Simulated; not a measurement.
# MoTe2Co2, PBE: a self-consistent calculation at fixed positions

Program: an electronic-structure code (development build), plane waves with its own PAW datasets. The cell is a crystal's, with a point defect. It was generated, and needn't be a real material.

## Input

Lengths are in Å, energies in eV and positions fractional. Keys for the starting density, mixing and convergence are left out.

```yaml
crystal:
  lattice:
    - [5.206537, -0.054218, 0.012604]
    - [-0.052241, 4.876005, -0.065728]
    - [0.021257, -0.115053, 8.710143]
  atoms:
    - { symbol: Mo, position: [0.987877, 0.998389, 0.560112] }
    - { symbol: Te, position: [0.993437, 0.994215, 0.011344] }
    - { symbol: Te, position: [0.495103, 0.493899, 0.987559] }
    - { symbol: Co, position: [0.000211, 0.490434, 0.27496] }
    - { symbol: Co, position: [0.516034, 0.005827, 0.734169] }
kpoints:
  mp_grid: { grid: [4, 4, 2], shift: [0.5, 0.5, 0.5] }
magnetization:
  spin_polarized: false
scf:
  occupations: { method: cold, width: 0.0279 }
  lower_state_search: "off"
hamiltonian:
  pseudopotentials: { kind: paw }
  xc: pbe
basis:
  ecutwfc: 420
```

## Result

- Free energy: -29154.2317 eV per cell, -5830.8463 eV per atom (its zero depends on the PAW datasets)
- Energy extrapolated to zero smearing: -29154.2314 eV per cell
- Valence electrons: 80
- k-points at the start of the run: 16
- Spin: not polarised

Electrons near each atom are the smooth valence density's integral over a sphere (radii in Å: Mo 1.40, Te 1.40, Co 1.39). The spheres may overlap, only waves up to 11 Å⁻¹ are summed, and the values aren't ionic charges.

| Atom | Electrons |
|---|---|
| Mo 1 | 11.94 |
| Te 2 | 13.79 |
| Te 3 | 13.80 |
| Co 4 | 15.75 |
| Co 5 | 15.86 |

Long-wave Fourier components of the smooth valence density, as its integral over the cell times exp(-iG·r), in electrons:

| h k l | d, Å | Re | Im |
|---|---|---|---|
| 0 0 1 | 8.708 | 13.4 | 4.97 |
| 1 0 0 | 5.206 | 11.1 | 2.51 |
| 0 1 0 | 4.874 | 10.8 | -1.36 |
| 1 0 1 | 4.477 | -12.0 | -27.6 |
| 1 0 -1 | 4.459 | -8.59 | 26.1 |
| 0 0 2 | 4.354 | 3.14 | -5.22 |
| 0 1 -1 | 4.302 | -8.21 | -30.4 |
| 0 1 1 | 4.206 | -8.68 | 30.3 |
| 1 -1 0 | 3.596 | 3.26 | 2.29 |
| 1 1 0 | 3.521 | 3.09 | 3.40 |
| 1 -1 1 | 3.350 | 15.6 | 2.34 |
| 1 0 2 | 3.347 | 7.28 | -2.72 |
| 1 0 -2 | 3.333 | 5.60 | 1.26 |
| 1 -1 -1 | 3.297 | 16.0 | -3.81 |

This state isn't known to be the ground state.
